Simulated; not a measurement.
# Mg4Ni4Ge4, r2SCAN: a self-consistent calculation at fixed positions

Program: an electronic-structure code (development build), plane waves with its own PAW datasets. The cell is a slab in vacuum. It was generated, and needn't be a real material.

## Input

Lengths are in Å, energies in eV and positions fractional. Keys for the starting density, mixing and convergence are left out.

```yaml
crystal:
  lattice:
    - [4.03759, 0.0, 0.0]
    - [-0.076573, 6.986531, 0.0]
    - [0.0, 0.0, 15.417593]
  atoms:
    - { symbol: Mg, position: [0.266973, 0.683689, 0.184279] }
    - { symbol: Mg, position: [0.741116, 0.186614, 0.382446] }
    - { symbol: Mg, position: [0.237476, 0.802318, 0.3894] }
    - { symbol: Mg, position: [0.796317, 0.30038, 0.184097] }
    - { symbol: Ni, position: [0.279421, 0.417706, 0.329606] }
    - { symbol: Ni, position: [0.743385, 0.977868, 0.245267] }
    - { symbol: Ni, position: [0.248974, 0.070431, 0.117689] }
    - { symbol: Ni, position: [0.738535, 0.572388, 0.025707] }
    - { symbol: Ge, position: [0.212739, 0.103388, 0.268993] }
    - { symbol: Ge, position: [0.732294, 0.624935, 0.302165] }
    - { symbol: Ge, position: [0.268471, 0.356702, 0.067115] }
    - { symbol: Ge, position: [0.789132, 0.878593, 0.084703] }
kpoints:
  mp_grid: { grid: [5, 3, 1], shift: [0.0, 0.5, 0.0] }
magnetization:
  spin_polarized: false
scf:
  occupations: { method: fermi_dirac }
  lower_state_search: "off"
hamiltonian:
  pseudopotentials: { kind: paw }
  xc: r2scan
basis:
  ecutwfc: 500
```

## Result

- Free energy: -48295.9803 eV per cell, -4024.6650 eV per atom (its zero depends on the PAW datasets)
- Energy extrapolated to zero smearing: -48295.8820 eV per cell
- Valence electrons: 168
- k-points at the start of the run: 8
- Spin: not polarised

Electrons near each atom are the smooth valence density's integral over a sphere (radii in Å: Mg 1.40, Ni 1.38, Ge 1.40). The spheres may overlap, only waves up to 11 Å⁻¹ are summed, and the values aren't ionic charges.

| Atom | Electrons |
|---|---|
| Mg 1 | 8.91 |
| Mg 2 | 8.90 |
| Mg 3 | 8.80 |
| Mg 4 | 9.13 |
| Ni 5 | 17.61 |
| Ni 6 | 18.06 |
| Ni 7 | 17.94 |
| Ni 8 | 17.34 |
| Ge 9 | 13.55 |
| Ge 10 | 13.05 |
| Ge 11 | 13.05 |
| Ge 12 | 12.95 |

Long-wave Fourier components of the smooth valence density, as the integral over the cell of the density times exp(-iG·r), in electrons:

| h k l | d, Å | Re | Im |
|---|---|---|---|
| 0 0 1 | 15.418 | 34.2 | -118 |
| 0 0 2 | 7.709 | -26.8 | -14.5 |
| 0 1 0 | 6.987 | 4.54 | -5.95 |
| 0 1 1 | 6.364 | -8.86 | -10.9 |
| 0 1 -1 | 6.364 | 6.81 | 14.8 |
| 0 1 2 | 5.177 | -20.7 | -10.1 |
| 0 1 -2 | 5.177 | -18.0 | 24.5 |
| 0 0 3 | 5.139 | 30.3 | -17.4 |
| 0 1 3 | 4.140 | -34.0 | 8.92 |
| 0 1 -3 | 4.140 | -31.0 | -2.59 |
| 1 0 0 | 4.037 | -0.08 | -0.18 |
| 1 0 1 | 3.906 | -2.97 | 7.84 |
| 1 0 -1 | 3.906 | 6.97 | 8.72 |
| 0 0 4 | 3.854 | -5.07 | -40.1 |

This state isn't known to be the ground state. Spin polarisation was switched off, and a magnetic state may lie much lower.
